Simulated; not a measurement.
# N6Mg6B2, PBEsol: a self-consistent calculation at fixed positions

Program: an electronic-structure code (development build), plane waves with its own PAW datasets. The cell is strained, with displaced atoms. It was generated, and needn't be a real material.

## Input

Lengths are in Å, energies in eV and positions fractional. Keys for the starting density, mixing and convergence are left out.

```yaml
crystal:
  lattice:
    - [1.77023, 2.987529, 0.029191]
    - [-1.733922, 2.966572, 0.028496]
    - [0.003143, 0.150675, 15.198734]
  atoms:
    - { symbol: "N", position: [0.354209, 0.334415, 0.245814] }
    - { symbol: "N", position: [0.656507, 0.655994, 0.748303] }
    - { symbol: "N", position: [0.993306, 0.002378, 0.081221] }
    - { symbol: "N", position: [0.010376, 0.010083, 0.58109] }
    - { symbol: "N", position: [0.018717, 0.980425, 0.413424] }
    - { symbol: "N", position: [0.008, 0.006511, 0.915587] }
    - { symbol: Mg, position: [0.341513, 0.317076, 0.119102] }
    - { symbol: Mg, position: [0.656648, 0.673379, 0.619003] }
    - { symbol: Mg, position: [0.342125, 0.32015, 0.374595] }
    - { symbol: Mg, position: [0.669455, 0.653076, 0.87655] }
    - { symbol: Mg, position: [0.971861, 0.991939, 0.254307] }
    - { symbol: Mg, position: [0.99927, 0.997833, 0.74875] }
    - { symbol: B, position: [0.996636, 0.013064, 0.998654] }
    - { symbol: B, position: [0.973127, 0.029464, 0.50219] }
kpoints:
  mp_grid: { grid: [6, 6, 2], shift: [0.5, 0.0, 0.5] }
magnetization:
  spin_polarized: false
scf:
  occupations: { method: fermi_dirac }
  lower_state_search: "off"
hamiltonian:
  pseudopotentials: { kind: paw }
  xc: pbesol
basis:
  ecutwfc: 420
```

## Result

- Free energy: -14059.1703 eV per cell, -1004.2265 eV per atom (its zero depends on the PAW datasets)
- Energy extrapolated to zero smearing: -14059.1700 eV per cell
- Valence electrons: 96
- k-points at the start of the run: 36
- Spin: not polarised

Electrons near each atom are the smooth valence density's integral over a sphere (radii in Å: N 1.02, Mg 1.40, B 1.15). The spheres may overlap, only waves up to 11 Å⁻¹ are summed, and the values aren't ionic charges.

| Atom | Electrons |
|---|---|
| N 1 | 5.04 |
| N 2 | 5.03 |
| N 3 | 5.31 |
| N 4 | 5.38 |
| N 5 | 5.18 |
| N 6 | 5.31 |
| Mg 7 | 9.77 |
| Mg 8 | 9.73 |
| Mg 9 | 9.80 |
| Mg 10 | 9.76 |
| Mg 11 | 9.85 |
| Mg 12 | 9.79 |
| B 13 | 5.08 |
| B 14 | 4.91 |

Long-wave Fourier components of the smooth valence density, as its integral over the cell times exp(-iG·r), in electrons:

| h k l | d, Å | Re | Im |
|---|---|---|---|
| 0 0 1 | 15.197 | -0.13 | -0.10 |
| 0 0 2 | 7.598 | -12.2 | 0.30 |
| 0 0 3 | 5.066 | 1.07 | 0.30 |
| 0 0 4 | 3.799 | -11.7 | -2.52 |
| 0 0 5 | 3.039 | -1.20 | 0.78 |
| 1 0 0 | 3.036 | 11.6 | 1.21 |
| 0 1 0 | 3.004 | 13.8 | -0.79 |
| 1 0 1 | 2.983 | -21.1 | 0.79 |
| 1 1 0 | 2.977 | 13.8 | 0.37 |
| 1 0 -1 | 2.971 | 21.3 | -0.49 |
| 0 1 1 | 2.952 | -23.3 | -2.13 |
| 0 1 -1 | 2.941 | 22.0 | 0.07 |
| 1 1 1 | 2.932 | 25.3 | 1.20 |
| 1 1 -1 | 2.910 | -25.4 | -0.55 |

This state isn't known to be the ground state.
